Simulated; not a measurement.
# Si2Ni2Ce, r2SCAN: a self-consistent calculation at fixed positions

Program: an electronic-structure code (development build), plane waves with its own PAW datasets. The cell matches entry 1540265 of the Crystallography Open Database, at 1.002 times its volume per atom.

## Input

Lengths are in Å, energies in eV and positions fractional. Keys for the starting density, mixing and convergence are left out.

```yaml
crystal:
  lattice:
    - [-2.01901142, 2.01901142, 4.79358845]
    - [2.01901142, -2.01901142, 4.79358845]
    - [2.01901142, 2.01901142, -4.79358845]
  atoms:
    - { symbol: Si, position: [0.371, 0.371, 0.0] }
    - { symbol: Si, position: [0.629, 0.629, 0.0] }
    - { symbol: Ni, position: [0.75, 0.25, 0.5] }
    - { symbol: Ni, position: [0.25, 0.75, 0.5] }
    - { symbol: Ce, position: [0.0, 0.0, 0.0] }
kpoints:
  mp_grid: { grid: [5, 5, 6], shift: [0.5, 0.5, 0.5] }
magnetization:
  spin_polarized: true
scf:
  occupations: { method: fermi_dirac }
hamiltonian:
  pseudopotentials: { kind: paw }
  xc: r2scan
basis:
  ecutwfc: 500
```

## Result

- Free energy: -19562.5181 eV per cell, -3912.5036 eV per atom (its zero depends on the PAW datasets)
- Energy extrapolated to zero smearing: -19562.4314 eV per cell
- Valence electrons: 56
- k-points at the start of the run: 75 (the crystal's symmetry wasn't imposed)
- Spin: collinear
- Total spin moment of the cell: about 0.5 μB

Electrons near each atom are the smooth valence density's integral over a sphere (radii in Å: Si 1.40, Ni 1.38, Ce 1.40). The spheres may overlap, only waves up to 11 Å⁻¹ are summed, and the values aren't ionic charges. The spin moments are the program's own, from other spheres that don't overlap.

| Atom | Electrons | Spin moment, μB |
|---|---|---|
| Si 1 | 3.70 | -0.01 |
| Si 2 | 3.70 | -0.01 |
| Ni 3 | 17.94 | -0.04 |
| Ni 4 | 17.94 | -0.04 |
| Ce 5 | 9.34 | 0.54 |

Long-wave Fourier components of the smooth valence density, as its integral over the cell times exp(-iG·r), in electrons:

| h k l | d, Å | Re | Im |
|---|---|---|---|
| 1 1 -1 | 4.794 | -24.3 | 0.00 |
| 0 1 0 | 3.721 | 3.75 | 0.00 |
| 0 1 -1 | 3.721 | 3.75 | 0.00 |
| 1 0 0 | 3.721 | 3.75 | 0.00 |
| 1 0 -1 | 3.721 | 3.75 | 0.00 |
| 0 0 1 | 2.855 | -20.7 | 0.00 |
| 1 -1 0 | 2.855 | -20.8 | 0.00 |
| 1 2 -2 | 2.506 | 3.92 | 0.00 |
| 1 2 -1 | 2.506 | 3.92 | 0.00 |
| 2 1 -2 | 2.506 | 3.92 | 0.00 |
| 2 1 -1 | 2.506 | 3.92 | 0.00 |
| 0 2 -1 | 2.453 | 27.2 | 0.00 |
| 1 1 0 | 2.453 | 27.2 | 0.00 |
| 1 1 -2 | 2.453 | 27.2 | 0.00 |

This state isn't known to be the ground state. An open f shell has many self-consistent states, and a run often ends in a higher one.
